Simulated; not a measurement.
# Na2O4Rh2, PBE: a self-consistent calculation at fixed positions

Program: an electronic-structure code (development build), plane waves with its own PAW datasets. The cell is strained, with displaced atoms. It was generated, and needn't be a real material.

## Input

Lengths are in Å, energies in eV and positions fractional. Keys for the starting density, mixing and convergence are left out.

```yaml
crystal:
  lattice:
    - [4.713179, 2.56428, 0.105666]
    - [-1.609077, 2.630128, -0.054741]
    - [0.153044, -1.77069, 5.429206]
  atoms:
    - { symbol: Na, position: [0.992562, 0.985794, 0.996577] }
    - { symbol: Na, position: [0.524341, 0.5176, 0.990354] }
    - { symbol: O, position: [0.092685, 0.389021, 0.71029] }
    - { symbol: O, position: [0.609146, 0.889622, 0.697622] }
    - { symbol: O, position: [0.356206, 0.134658, 0.299218] }
    - { symbol: O, position: [0.8857, 0.714401, 0.340419] }
    - { symbol: Rh, position: [0.227416, 0.740949, 0.493076] }
    - { symbol: Rh, position: [0.746795, 0.205694, 0.484043] }
kpoints:
  mp_grid: { grid: [4, 6, 4], shift: [0.5, 0.5, 0.0] }
magnetization:
  spin_polarized: false
scf:
  occupations: { method: fermi_dirac }
  lower_state_search: "off"
hamiltonian:
  pseudopotentials: { kind: paw }
  xc: pbe
basis:
  ecutwfc: 420
```

## Result

- Free energy: -18045.4509 eV per cell, -2255.6814 eV per atom (its zero depends on the PAW datasets)
- Energy extrapolated to zero smearing: -18045.4453 eV per cell
- Valence electrons: 76
- k-points at the start of the run: 48
- Spin: not polarised

Electrons near each atom are the smooth valence density's integral over a sphere (radii in Å: Na 1.40, O 0.95, Rh 1.40). The spheres may overlap, only waves up to 11 Å⁻¹ are summed, and the values aren't ionic charges.

| Atom | Electrons |
|---|---|
| Na 1 | 8.47 |
| Na 2 | 8.42 |
| O 3 | 5.65 |
| O 4 | 5.67 |
| O 5 | 5.64 |
| O 6 | 5.89 |
| Rh 7 | 16.68 |
| Rh 8 | 17.05 |

Long-wave Fourier components of the smooth valence density, as the integral over the cell of the density times exp(-iG·r), in electrons:

| h k l | d, Å | Re | Im |
|---|---|---|---|
| 0 0 1 | 5.414 | -20.7 | -0.69 |
| 1 0 0 | 5.316 | 2.87 | 1.43 |
| 1 0 -1 | 4.059 | -1.62 | 0.63 |
| 1 0 1 | 3.574 | -2.88 | 0.25 |
| 0 1 -1 | 2.987 | -2.80 | 1.93 |
| 0 1 0 | 2.935 | 4.25 | 2.71 |
| 0 0 2 | 2.707 | 19.5 | 5.49 |
| 1 -1 0 | 2.669 | -5.56 | 1.36 |
| 2 0 0 | 2.658 | -4.40 | -4.16 |
| 1 -1 1 | 2.625 | 16.2 | -3.58 |
| 1 1 -1 | 2.584 | -3.20 | -4.45 |
| 1 0 -2 | 2.546 | 2.74 | 1.24 |
| 2 0 -1 | 2.516 | 15.1 | -3.96 |
| 1 1 0 | 2.480 | 14.5 | 5.21 |

This state isn't known to be the ground state.
